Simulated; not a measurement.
# Ni2Sn2Ti2Se4B4, r2SCAN: a self-consistent calculation at fixed positions

Program: an electronic-structure code (development build), plane waves with its own PAW datasets. The cell is a stack of two films. It was generated, and needn't be a real material.

## Input

Lengths are in Å, energies in eV and positions fractional. Keys for the starting density, mixing and convergence are left out.

```yaml
crystal:
  lattice:
    - [3.974928, 5.5e-05, 0.000256]
    - [1.987416, -3.442679, 2.0e-06]
    - [0.001239, 0.000701, 19.256895]
  atoms:
    - { symbol: Ni, position: [0.550481, 0.858934, 0.025876] }
    - { symbol: Ni, position: [0.871356, 0.201096, 0.230435] }
    - { symbol: Sn, position: [0.52838, 0.83327, 0.175339] }
    - { symbol: Sn, position: [0.879741, 0.174043, 0.381236] }
    - { symbol: Ti, position: [0.209627, 0.516612, 0.130015] }
    - { symbol: Ti, position: [0.533342, 0.855473, 0.336666] }
    - { symbol: Se, position: [0.311367, 0.770058, 0.509756] }
    - { symbol: Se, position: [0.635623, 0.112948, 0.649216] }
    - { symbol: Se, position: [0.976722, 0.445547, 0.786349] }
    - { symbol: Se, position: [0.303345, 0.78413, 0.922534] }
    - { symbol: B, position: [0.982128, 0.440107, 0.478016] }
    - { symbol: B, position: [0.316005, 0.764584, 0.617366] }
    - { symbol: B, position: [0.669132, 0.117057, 0.749661] }
    - { symbol: B, position: [0.97089, 0.454254, 0.890409] }
kpoints:
  mp_grid: { grid: [5, 5, 1], shift: [0.0, 0.0, 0.5] }
magnetization:
  spin_polarized: false
scf:
  occupations: { method: fermi_dirac, width: 0.0471 }
  lower_state_search: "off"
hamiltonian:
  pseudopotentials: { kind: paw }
  xc: r2scan
basis:
  ecutwfc: 500
```

## Result

- Free energy: -51301.5091 eV per cell, -3664.3935 eV per atom (its zero depends on the PAW datasets)
- Energy extrapolated to zero smearing: -51301.4745 eV per cell
- Valence electrons: 164
- k-points at the start of the run: 13
- Spin: not polarised

Electrons near each atom are the smooth valence density's integral over a sphere (radii in Å: Ni 1.38, Sn 1.40, Ti 1.40, Se 1.40, B 1.15). The spheres may overlap, only waves up to 11 Å⁻¹ are summed, and the values aren't ionic charges.

| Atom | Electrons |
|---|---|
| Ni 1 | 17.28 |
| Ni 2 | 17.64 |
| Sn 3 | 12.91 |
| Sn 4 | 12.83 |
| Ti 5 | 11.01 |
| Ti 6 | 11.04 |
| Se 7 | 15.09 |
| Se 8 | 15.14 |
| Se 9 | 15.06 |
| Se 10 | 14.96 |
| B 11 | 2.39 |
| B 12 | 2.45 |
| B 13 | 2.56 |
| B 14 | 2.48 |

Long-wave Fourier components of the smooth valence density, as its integral over the cell times exp(-iG·r), in electrons:

| h k l | d, Å | Re | Im |
|---|---|---|---|
| 0 0 1 | 19.257 | 7.50 | -18.1 |
| 0 0 2 | 9.628 | -6.94 | -4.94 |
| 0 0 3 | 6.419 | -3.33 | 4.06 |
| 0 0 4 | 4.814 | 2.76 | 11.4 |
| 0 0 5 | 3.851 | 14.7 | 7.79 |
| 0 1 0 | 3.443 | 19.4 | 15.3 |
| 1 0 0 | 3.442 | -14.6 | 5.70 |
| 1 1 0 | 3.442 | 5.06 | -27.8 |
| 0 1 -1 | 3.389 | -5.85 | 30.1 |
| 0 1 1 | 3.389 | -6.48 | 4.48 |
| 1 0 1 | 3.389 | 1.51 | -3.41 |
| 1 1 1 | 3.389 | -37.0 | -18.2 |
| 1 0 -1 | 3.389 | -16.6 | -10.4 |
| 1 1 -1 | 3.389 | -5.31 | 1.19 |

This state isn't known to be the ground state.
